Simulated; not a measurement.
# K2HgS2O6, PBE: a self-consistent calculation at fixed positions

Program: an electronic-structure code (development build), plane waves with its own PAW datasets. The cell is a known structure type with other elements put in, then strained and with its atoms displaced. It was generated, and needn't be a real material.

## Input

Lengths are in Å, energies in eV and positions fractional. Keys for the starting density, mixing and convergence are left out.

```yaml
crystal:
  lattice:
    - [5.806187, 0.003493, 0.0013]
    - [-2.900068, 5.046746, 0.009865]
    - [-0.000575, -3.352198, 6.434126]
  atoms:
    - { symbol: K, position: [0.801181, 0.602511, 0.409404] }
    - { symbol: K, position: [0.193713, 0.393746, 0.594146] }
    - { symbol: Hg, position: [0.998208, 0.989972, 0.991854] }
    - { symbol: S, position: [0.63, 0.257465, 0.872447] }
    - { symbol: S, position: [0.375008, 0.765258, 0.138164] }
    - { symbol: O, position: [0.760564, 0.024959, 0.771269] }
    - { symbol: O, position: [0.755845, 0.501841, 0.761651] }
    - { symbol: O, position: [0.273676, 0.001382, 0.75142] }
    - { symbol: O, position: [0.265416, 0.972967, 0.230702] }
    - { symbol: O, position: [0.722125, 0.983577, 0.238974] }
    - { symbol: O, position: [0.251687, 0.516284, 0.22992] }
kpoints:
  mp_grid: { grid: [4, 4, 3], shift: [0.0, 0.5, 0.5] }
magnetization:
  spin_polarized: false
scf:
  occupations: { method: gaussian, width: 0.0425 }
  lower_state_search: "off"
hamiltonian:
  pseudopotentials: { kind: paw }
  xc: pbe
total_charge: 2
basis:
  ecutwfc: 420
```

## Result

- Free energy: -22103.2548 eV per cell, -2009.3868 eV per atom (its zero depends on the PAW datasets)
- Energy extrapolated to zero smearing: -22103.2493 eV per cell
- Valence electrons: 84
- k-points at the start of the run: 24
- Spin: not polarised

Electrons near each atom are the smooth valence density's integral over a sphere (radii in Å: K 1.40, Hg 1.40, S 1.32, O 0.95). The spheres may overlap, only waves up to 11 Å⁻¹ are summed, and the values aren't ionic charges.

| Atom | Electrons |
|---|---|
| K 1 | 7.78 |
| K 2 | 7.77 |
| Hg 3 | 18.28 |
| S 4 | 5.74 |
| S 5 | 6.71 |
| O 6 | 5.48 |
| O 7 | 5.51 |
| O 8 | 5.46 |
| O 9 | 5.69 |
| O 10 | 5.52 |
| O 11 | 5.55 |

Long-wave Fourier components of the smooth valence density, as its integral over the cell times exp(-iG·r), in electrons:

| h k l | d, Å | Re | Im |
|---|---|---|---|
| 0 0 1 | 6.441 | 14.1 | 0.89 |
| 0 1 -1 | 4.880 | 12.9 | 0.61 |
| 1 0 0 | 4.876 | 13.5 | 0.37 |
| 1 -1 0 | 4.870 | 11.0 | -0.96 |
| 0 1 0 | 4.482 | 15.6 | 2.01 |
| 1 0 -1 | 4.461 | 15.9 | -2.02 |
| 1 -1 1 | 4.459 | 15.6 | 1.62 |
| 1 0 1 | 3.490 | 1.33 | 2.39 |
| 1 -1 -1 | 3.487 | 1.14 | -2.10 |
| 0 1 -2 | 3.483 | 1.15 | -1.52 |
| 0 0 2 | 3.220 | -9.99 | 0.30 |
| 0 1 1 | 3.075 | 29.3 | 1.14 |
| 1 0 -2 | 3.062 | 31.2 | -0.87 |
| 1 -1 2 | 3.062 | 29.5 | 0.68 |

This state isn't known to be the ground state.
